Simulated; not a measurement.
# LiAu2In, a composed functional: a self-consistent calculation at fixed positions

Program: an electronic-structure code (development build), plane waves with its own PAW datasets. The cell is a known structure type with other elements put in, then strained and with its atoms displaced. It was generated, and needn't be a real material.

## Input

Lengths are in Å, energies in eV and positions fractional. Keys for the starting density, mixing and convergence are left out.

```yaml
crystal:
  lattice:
    - [-0.001588, 3.244032, 3.21942]
    - [3.23132, 0.000607, 3.217225]
    - [3.198196, 3.208713, 0.033731]
  atoms:
    - { symbol: Li, position: [0.479647, 0.463251, 0.605642] }
    - { symbol: Au, position: [0.18964, 0.274289, 0.219399] }
    - { symbol: Au, position: [0.770734, 0.803127, 0.632028] }
    - { symbol: In, position: [0.002107, 0.98994, 0.005596] }
kpoints:
  mp_grid: { grid: [3, 3, 3], shift: [0, 0, 0] }
magnetization:
  spin_polarized: false
scf:
  occupations: { method: gaussian, width: 0.0448 }
hamiltonian:
  pseudopotentials: { kind: paw }
  xc: { exchange: pbe, correlation: pbe, exx: { coeff: 0.408 } }
basis:
  ecutwfc: 420
```

## Result

The hybrid ran on the mesh above. Its free energy and density were then corrected to a 5×5×5 mesh, by adding the change that a PBE run showed between the two meshes.

- Free energy: -32107.1224 eV per cell, -8026.7806 eV per atom (its zero depends on the PAW datasets)
- Valence electrons: 54
- k-points at the start of the run: 14
- Spin: not polarised

Electrons near each atom are the smooth valence density's integral over a sphere (radii in Å: Li 1.40, Au 1.40, In 1.40). The spheres may overlap, only waves up to 11 Å⁻¹ are summed, and the values aren't ionic charges.

| Atom | Electrons |
|---|---|
| Li 1 | 3.24 |
| Au 2 | 18.02 |
| Au 3 | 18.09 |
| In 4 | 11.85 |

Long-wave Fourier components of the smooth valence density, as its integral over the cell times exp(-iG·r), in electrons:

| h k l | d, Å | Re | Im |
|---|---|---|---|
| 1 0 0 | 3.726 | 13.7 | 0.47 |
| 1 1 1 | 3.724 | 5.03 | 0.11 |
| 0 1 0 | 3.723 | 9.23 | -0.53 |
| 0 0 1 | 3.672 | 0.54 | -2.36 |
| 1 0 1 | 3.226 | -11.0 | -15.4 |
| 0 1 1 | 3.215 | -14.1 | -6.07 |
| 1 1 0 | 3.201 | -13.4 | 3.89 |
| 1 -1 0 | 2.290 | 23.2 | 5.56 |
| 2 1 1 | 2.285 | 21.8 | 7.20 |
| 1 2 1 | 2.280 | 24.1 | 2.11 |
| 1 1 2 | 2.265 | 17.9 | 10.8 |
| 0 1 -1 | 2.260 | 18.5 | -8.61 |
| 1 0 -1 | 2.257 | 20.5 | -3.72 |
| 2 0 1 | 1.953 | 0.90 | -1.80 |

This state isn't known to be the ground state.
